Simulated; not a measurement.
# P2Sr2Ag2, r2SCAN: a self-consistent calculation at fixed positions

Program: an electronic-structure code (development build), plane waves with its own PAW datasets. The cell is strained, with displaced atoms. It was generated, and needn't be a real material. It carries a charge of +2 e.

## Input

Lengths are in Å, energies in eV and positions fractional. Keys for the starting density, mixing and convergence are left out.

```yaml
crystal:
  lattice:
    - [4.480555, -0.061787, 0.038398]
    - [-2.293787, 4.007983, 0.058908]
    - [0.071676, 0.168353, 8.184226]
  atoms:
    - { symbol: P, position: [0.318245, 0.63592, 0.24487] }
    - { symbol: P, position: [0.676731, 0.291636, 0.773521] }
    - { symbol: Sr, position: [0.006862, 0.04293, 0.003743] }
    - { symbol: Sr, position: [0.036919, 0.011501, 0.492599] }
    - { symbol: Ag, position: [0.329875, 0.630508, 0.756387] }
    - { symbol: Ag, position: [0.693555, 0.322989, 0.239303] }
kpoints:
  mp_grid: { grid: [5, 5, 3], shift: [0.5, 0.5, 0.0] }
magnetization:
  spin_polarized: false
scf:
  occupations: { method: fermi_dirac }
  lower_state_search: "off"
hamiltonian:
  pseudopotentials: { kind: paw }
  xc: r2scan
total_charge: 2
basis:
  ecutwfc: 500
```

## Result

- Free energy: -23858.9485 eV per cell, -3976.4914 eV per atom (its zero depends on the PAW datasets)
- Energy extrapolated to zero smearing: -23858.8474 eV per cell
- Valence electrons: 66
- k-points at the start of the run: 38
- Spin: not polarised

Electrons near each atom are the smooth valence density's integral over a sphere (radii in Å: P 1.39, Sr 1.40, Ag 1.40). The spheres may overlap, only waves up to 11 Å⁻¹ are summed, and the values aren't ionic charges.

| Atom | Electrons |
|---|---|
| P 1 | 4.24 |
| P 2 | 4.18 |
| Sr 3 | 7.96 |
| Sr 4 | 7.89 |
| Ag 5 | 17.96 |
| Ag 6 | 18.01 |

Long-wave Fourier components of the smooth valence density, as the integral over the cell of the density times exp(-iG·r), in electrons:

| h k l | d, Å | Re | Im |
|---|---|---|---|
| 0 0 1 | 8.178 | 2.74 | -0.63 |
| 0 0 2 | 4.089 | -23.1 | 0.15 |
| 0 1 0 | 3.974 | -7.38 | -5.14 |
| 1 -1 0 | 3.949 | -6.24 | 4.45 |
| 1 0 0 | 3.856 | -2.73 | -0.78 |
| 0 1 1 | 3.632 | -20.0 | -4.63 |
| 1 -1 -1 | 3.562 | 18.5 | -2.26 |
| 1 -1 1 | 3.550 | -20.9 | 5.87 |
| 1 0 1 | 3.536 | 20.4 | -0.65 |
| 0 1 -1 | 3.518 | 17.6 | 0.98 |
| 1 0 -1 | 3.441 | -21.4 | 3.89 |
| 0 1 2 | 2.909 | 22.3 | 0.97 |
| 1 0 2 | 2.856 | 21.8 | -1.65 |
| 1 -1 -2 | 2.846 | 23.8 | -3.60 |

This state isn't known to be the ground state.
